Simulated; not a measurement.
# Ir6Sn5B2, PBE: a self-consistent calculation at fixed positions

Program: an electronic-structure code (development build), plane waves with its own PAW datasets. The cell is strained, with displaced atoms. It was generated, and needn't be a real material.

## Input

Lengths are in Å, energies in eV and positions fractional. Keys for the starting density, mixing and convergence are left out.

```yaml
crystal:
  lattice:
    - [6.438239, -0.125237, -0.112074]
    - [-3.327578, 5.798676, 0.087051]
    - [-0.095104, 0.030389, 5.525375]
  atoms:
    - { symbol: Ir, position: [0.204233, 0.982668, 0.250814] }
    - { symbol: Ir, position: [0.766891, 0.751134, 0.760596] }
    - { symbol: Ir, position: [0.95892, 0.229619, 0.231996] }
    - { symbol: Ir, position: [0.241333, 0.004874, 0.738928] }
    - { symbol: Ir, position: [0.742518, 0.75534, 0.232126] }
    - { symbol: Ir, position: [0.980757, 0.248695, 0.755646] }
    - { symbol: Sn, position: [0.339482, 0.654069, 0.506052] }
    - { symbol: Sn, position: [0.695184, 0.35964, 0.499035] }
    - { symbol: Sn, position: [0.997893, 0.575473, 0.010171] }
    - { symbol: Sn, position: [0.604949, 0.967094, 0.049393] }
    - { symbol: Sn, position: [0.360494, 0.374093, 0.012054] }
    - { symbol: B, position: [0.980593, 0.011587, 0.959464] }
    - { symbol: B, position: [0.933505, 0.934215, 0.454798] }
kpoints:
  mp_grid: { grid: [3, 3, 3], shift: [0.5, 0.0, 0.5] }
magnetization:
  spin_polarized: false
scf:
  occupations: { method: fermi_dirac }
  lower_state_search: "off"
hamiltonian:
  pseudopotentials: { kind: paw }
  xc: pbe
basis:
  ecutwfc: 420
```

## Result

- Free energy: -102039.2508 eV per cell, -7849.1731 eV per atom (its zero depends on the PAW datasets)
- Energy extrapolated to zero smearing: -102039.1986 eV per cell
- Valence electrons: 178
- k-points at the start of the run: 14
- Spin: not polarised

Electrons near each atom are the smooth valence density's integral over a sphere (radii in Å: Ir 1.40, Sn 1.40, B 1.15). The spheres may overlap, only waves up to 11 Å⁻¹ are summed, and the values aren't ionic charges.

| Atom | Electrons |
|---|---|
| Ir 1 | 16.46 |
| Ir 2 | 16.64 |
| Ir 3 | 16.74 |
| Ir 4 | 16.19 |
| Ir 5 | 17.14 |
| Ir 6 | 16.55 |
| Sn 7 | 12.24 |
| Sn 8 | 12.31 |
| Sn 9 | 12.62 |
| Sn 10 | 13.14 |
| Sn 11 | 12.66 |
| B 12 | 4.16 |
| B 13 | 4.28 |

Long-wave Fourier components of the smooth valence density, as its integral over the cell times exp(-iG·r), in electrons:

| h k l | d, Å | Re | Im |
|---|---|---|---|
| 0 1 0 | 5.733 | 14.9 | 2.01 |
| 1 -1 0 | 5.703 | 17.1 | 5.37 |
| 0 0 1 | 5.523 | 14.6 | -4.70 |
| 1 0 0 | 5.521 | 23.3 | 6.59 |
| 1 -1 -1 | 4.039 | 1.99 | 5.35 |
| 0 1 1 | 3.997 | 7.05 | -5.47 |
| 0 1 -1 | 3.958 | 2.76 | 2.26 |
| 1 0 -1 | 3.953 | 2.70 | -1.07 |
| 1 -1 1 | 3.899 | 9.61 | 6.59 |
| 1 0 1 | 3.857 | 10.5 | 1.86 |
| 1 -2 0 | 3.342 | -5.09 | -24.7 |
| 1 1 0 | 3.232 | -8.63 | -25.0 |
| 2 -1 0 | 3.216 | -18.1 | 13.2 |
| 1 -2 -1 | 2.893 | -25.7 | 18.3 |

This state isn't known to be the ground state.
